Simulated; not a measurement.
# KMg2Li2Si2CaSe, a composed functional: a self-consistent calculation at fixed positions

Program: an electronic-structure code (development build), plane waves with its own PAW datasets. The cell is a stack of two films. It was generated, and needn't be a real material.

## Input

Lengths are in Å, energies in eV and positions fractional. Keys for the starting density, mixing and convergence are left out.

```yaml
crystal:
  lattice:
    - [4.406304, 0.116288, 0.099537]
    - [2.102441, -3.879271, -0.006882]
    - [0.302315, 0.198678, 12.816606]
  atoms:
    - { symbol: K, position: [0.171367, 0.232545, 0.108662] }
    - { symbol: Mg, position: [0.863675, 0.867976, 0.540441] }
    - { symbol: Mg, position: [0.13292, 0.241719, 0.399271] }
    - { symbol: Li, position: [0.5214, 0.524405, 0.317268] }
    - { symbol: Li, position: [0.495676, 0.531169, 0.607048] }
    - { symbol: Si, position: [0.866155, 0.845115, 0.295665] }
    - { symbol: Si, position: [0.229812, 0.23374, 0.630463] }
    - { symbol: Ca, position: [0.731053, 0.200617, 0.818457] }
    - { symbol: Se, position: [0.40165, 0.826456, 0.932726] }
kpoints:
  mp_grid: { grid: [5, 5, 2], shift: [0.0, 0.0, 0.0] }
magnetization:
  spin_polarized: false
scf:
  occupations: { method: fermi_dirac, width: 0.1356 }
  lower_state_search: "off"
hamiltonian:
  pseudopotentials: { kind: paw }
  xc: { exchange: r2scan, correlation: pbe }
basis:
  ecutwfc: 500
```

## Result

- Free energy: -14387.2843 eV per cell, -1598.5871 eV per atom (its zero depends on the PAW datasets)
- Energy extrapolated to zero smearing: -14387.1920 eV per cell
- Valence electrons: 69
- k-points at the start of the run: 26
- Spin: not polarised

Electrons near each atom are the smooth valence density's integral over a sphere (radii in Å: K 1.40, Mg 1.40, Li 1.40, Si 1.40, Ca 1.40, Se 1.40). The spheres may overlap, only waves up to 11 Å⁻¹ are summed, and the values aren't ionic charges.

| Atom | Electrons |
|---|---|
| K 1 | 7.89 |
| Mg 2 | 8.91 |
| Mg 3 | 8.88 |
| Li 4 | 2.82 |
| Li 5 | 3.02 |
| Si 6 | 3.11 |
| Si 7 | 3.22 |
| Ca 8 | 8.33 |
| Se 9 | 15.12 |

Long-wave Fourier components of the smooth valence density, as its integral over the cell times exp(-iG·r), in electrons:

| h k l | d, Å | Re | Im |
|---|---|---|---|
| 0 0 1 | 12.803 | 0.68 | 4.69 |
| 0 0 2 | 6.401 | 12.5 | 12.2 |
| 0 0 3 | 4.268 | -2.42 | 8.59 |
| 0 1 0 | 3.932 | 11.5 | -2.86 |
| 1 0 0 | 3.925 | -0.43 | -6.41 |
| 1 0 1 | 3.811 | -22.8 | -17.3 |
| 0 1 -1 | 3.789 | 9.02 | -0.53 |
| 1 1 0 | 3.758 | -1.93 | -10.4 |
| 0 1 1 | 3.730 | -2.57 | 8.60 |
| 1 0 -1 | 3.697 | -6.34 | 0.71 |
| 1 1 1 | 3.631 | 1.23 | -4.66 |
| 1 1 -1 | 3.582 | 7.37 | -25.8 |
| 1 0 2 | 3.430 | 1.60 | -14.6 |
| 0 1 -2 | 3.393 | 8.40 | 7.62 |

This state isn't known to be the ground state.
